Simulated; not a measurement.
# Li2Be2B2F6, PBE: a self-consistent calculation at fixed positions

Program: an electronic-structure code (development build), plane waves with its own PAW datasets. The cell is a known structure type with other elements put in, at an estimated volume. It was generated, and needn't be a real material.

## Input

Lengths are in Å, energies in eV and positions fractional. Keys for the starting density, mixing and convergence are left out.

```yaml
crystal:
  lattice:
    - [4.9264, 0.0, 0.0]
    - [2.417823, 4.365455, 0.0]
    - [1.93858, 1.58861, 5.754624]
  atoms:
    - { symbol: Li, position: [0.7419, 0.1288, 0.1632] }
    - { symbol: Li, position: [0.2581, 0.8712, 0.8368] }
    - { symbol: Be, position: [0.3572, 0.7275, 0.3424] }
    - { symbol: Be, position: [0.6428, 0.2725, 0.6576] }
    - { symbol: B, position: [0.0705, 0.403, 0.2692] }
    - { symbol: B, position: [0.9295, 0.597, 0.7308] }
    - { symbol: F, position: [0.1246, 0.688, 0.20826] }
    - { symbol: F, position: [0.8754, 0.312, 0.79174] }
    - { symbol: F, position: [0.3294, 0.0983, 0.2598] }
    - { symbol: F, position: [0.6706, 0.9017, 0.7402] }
    - { symbol: F, position: [0.2565, 0.5768, 0.66029] }
    - { symbol: F, position: [0.7435, 0.4232, 0.33971] }
kpoints:
  mp_grid: { grid: [4, 4, 3], shift: [0.0, 0.5, 0.0] }
magnetization:
  spin_polarized: false
scf:
  occupations: { method: fermi_dirac }
  lower_state_search: "off"
hamiltonian:
  pseudopotentials: { kind: paw }
  xc: pbe
basis:
  ecutwfc: 420
```

## Result

- Free energy: -5748.4205 eV per cell, -479.0350 eV per atom (its zero depends on the PAW datasets)
- Energy extrapolated to zero smearing: -5748.3605 eV per cell
- Valence electrons: 58
- k-points at the start of the run: 24
- Spin: not polarised

Electrons near each atom are the smooth valence density's integral over a sphere (radii in Å: Li 1.40, Be 1.31, B 1.15, F 0.96). The spheres may overlap, only waves up to 11 Å⁻¹ are summed, and the values aren't ionic charges.

| Atom | Electrons |
|---|---|
| Li 1 | 2.92 |
| Li 2 | 2.92 |
| Be 3 | 2.93 |
| Be 4 | 2.93 |
| B 5 | 4.29 |
| B 6 | 4.29 |
| F 7 | 6.83 |
| F 8 | 6.83 |
| F 9 | 6.84 |
| F 10 | 6.84 |
| F 11 | 6.83 |
| F 12 | 6.83 |

Long-wave Fourier components of the smooth valence density, as its integral over the cell times exp(-iG·r), in electrons:

| h k l | d, Å | Re | Im |
|---|---|---|---|
| 0 0 1 | 5.755 | -3.79 | 0.00 |
| 1 0 0 | 4.255 | 4.52 | 0.00 |
| 0 1 0 | 4.208 | -5.89 | 0.00 |
| 1 1 1 | 4.077 | -2.24 | 0.00 |
| 0 1 1 | 3.932 | 1.59 | 0.00 |
| 1 1 0 | 3.925 | 0.32 | 0.00 |
| 1 0 1 | 3.715 | -4.51 | 0.00 |
| 1 0 -1 | 3.188 | 8.94 | 0.00 |
| 0 1 -1 | 3.034 | 8.68 | 0.00 |
| 1 1 2 | 2.939 | 20.4 | 0.00 |
| 0 0 2 | 2.877 | -27.4 | 0.00 |
| 1 1 -1 | 2.773 | 1.29 | 0.00 |
| 0 1 2 | 2.739 | 6.46 | 0.00 |
| 1 0 2 | 2.581 | -9.85 | 0.00 |

This state isn't known to be the ground state.
